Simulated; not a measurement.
# CH3Cl, PBE: a self-consistent calculation at fixed positions

Program: an electronic-structure code (development build), plane waves with its own PAW datasets. The system is an isolated atom, molecule or cluster in a periodic box.

## Input

Lengths are in Å, energies in eV and positions fractional. Keys for the starting density, mixing and convergence are left out.

```yaml
crystal:
  lattice:
    - [10.675329, 0.0, 0.0]
    - [0.0, 10.709146, 0.0]
    - [0.0, 0.0, 10.521923]
  atoms:
    - { symbol: C, position: [0.515314841, 0.474155797, 0.494851308] }
    - { symbol: H, position: [0.462406221, 0.418443536, 0.433348457] }
    - { symbol: Cl, position: [0.419769085, 0.581556464, 0.574110857] }
    - { symbol: H, position: [0.580230915, 0.527025947, 0.425889143] }
    - { symbol: H, position: [0.569035561, 0.419060846, 0.560156576] }
kpoints:
  mp_grid: { grid: [1, 1, 1], shift: [0.0, 0.0, 0.0] }
magnetization:
  spin_polarized: false
scf:
  occupations: { method: fermi_dirac }
  lower_state_search: "off"
hamiltonian:
  pseudopotentials: { kind: paw }
  xc: pbe
basis:
  ecutwfc: 420
```

## Result

- Free energy: -1379.1074 eV per cell, -275.8215 eV per atom (its zero depends on the PAW datasets)
- Energy extrapolated to zero smearing: -1379.1074 eV per cell
- Valence electrons: 14
- k-points at the start of the run: 1
- Spin: not polarised

Electrons near each atom are the smooth valence density's integral over a sphere (radii in Å: C 1.06, H 0.66, Cl 1.28). The spheres may overlap, only waves up to 11 Å⁻¹ are summed, and the values aren't ionic charges.

| Atom | Electrons |
|---|---|
| C 1 | 4.53 |
| H 2 | 0.93 |
| Cl 3 | 6.37 |
| H 4 | 0.81 |
| H 5 | 0.90 |

Long-wave Fourier components of the smooth valence density, as its integral over the cell times exp(-iG·r), in electrons:

| h k l | d, Å | Re | Im |
|---|---|---|---|
| 0 1 0 | 10.709 | -12.2 | 1.96 |
| 1 0 0 | 10.675 | -12.2 | -2.28 |
| 0 0 1 | 10.522 | -12.3 | 2.46 |
| 1 1 0 | 7.561 | 12.2 | 0.30 |
| 1 -1 0 | 7.561 | 9.11 | 3.25 |
| 0 1 1 | 7.505 | 9.40 | -3.50 |
| 0 1 -1 | 7.505 | 12.1 | 0.42 |
| 1 0 1 | 7.494 | 12.2 | -0.13 |
| 1 0 -1 | 7.494 | 9.48 | 3.84 |
| 1 1 1 | 6.140 | -10.8 | 2.00 |
| 1 1 -1 | 6.140 | -10.8 | -2.60 |
| 1 -1 1 | 6.140 | -10.4 | -1.71 |
| 1 -1 -1 | 6.140 | -5.84 | -3.41 |
| 0 2 0 | 5.355 | 7.81 | -2.63 |

This state isn't known to be the ground state.
